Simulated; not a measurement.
# Os2Si2Sm, PBE: a self-consistent calculation at fixed positions

Program: an electronic-structure code (development build), plane waves with its own PAW datasets. The cell matches entry 1538223 of the Crystallography Open Database, at 0.976 times its volume per atom.

## Input

Lengths are in Å, energies in eV and positions fractional. Keys for the starting density, mixing and convergence are left out.

```yaml
crystal:
  lattice:
    - [0.0, 4.115048, 0.0]
    - [4.115048, 0.0, 0.0]
    - [2.057524, 2.057524, -4.865952]
  atoms:
    - { symbol: Os, position: [0.75, 0.25, 0.5] }
    - { symbol: Os, position: [0.25, 0.75, 0.5] }
    - { symbol: Si, position: [0.375, 0.375, 0.25] }
    - { symbol: Si, position: [0.625, 0.625, 0.75] }
    - { symbol: Sm, position: [0.0, 0.0, 0.0] }
kpoints:
  mp_grid: { grid: [5, 5, 4], shift: [0.0, 0.0, 0.0] }
magnetization:
  spin_polarized: false
scf:
  occupations: { method: fermi_dirac }
  lower_state_search: "off"
hamiltonian:
  pseudopotentials: { kind: paw }
  xc: pbe
basis:
  ecutwfc: 420
```

## Result

- Free energy: -32284.1718 eV per cell, -6456.8344 eV per atom (its zero depends on the PAW datasets)
- Energy extrapolated to zero smearing: -32283.8131 eV per cell
- Valence electrons: 56
- k-points at the start of the run: 33
- Spin: not polarised

Electrons near each atom are the smooth valence density's integral over a sphere (radii in Å: Os 1.40, Si 1.40, Sm 1.40). The spheres may overlap, only waves up to 11 Å⁻¹ are summed, and the values aren't ionic charges.

| Atom | Electrons |
|---|---|
| Os 1 | 15.16 |
| Os 2 | 15.16 |
| Si 3 | 4.17 |
| Si 4 | 4.17 |
| Sm 5 | 13.74 |

Long-wave Fourier components of the smooth valence density, as its integral over the cell times exp(-iG·r), in electrons:

| h k l | d, Å | Re | Im |
|---|---|---|---|
| 0 0 1 | 4.866 | -13.4 | 0.00 |
| 0 1 0 | 3.790 | 7.98 | 0.00 |
| 0 1 1 | 3.790 | 7.98 | 0.00 |
| 1 0 0 | 3.790 | 7.98 | 0.00 |
| 1 0 1 | 3.790 | 7.98 | 0.00 |
| 1 1 1 | 2.910 | -7.26 | 0.00 |
| 1 -1 0 | 2.910 | -7.26 | 0.00 |
| 0 1 2 | 2.548 | 8.09 | 0.00 |
| 0 1 -1 | 2.548 | 8.09 | 0.00 |
| 1 0 2 | 2.548 | 8.09 | 0.00 |
| 1 0 -1 | 2.548 | 8.09 | 0.00 |
| 1 1 0 | 2.497 | 21.6 | 0.00 |
| 1 1 2 | 2.497 | 21.6 | 0.00 |
| 1 -1 1 | 2.497 | 21.6 | 0.00 |

This state isn't known to be the ground state.
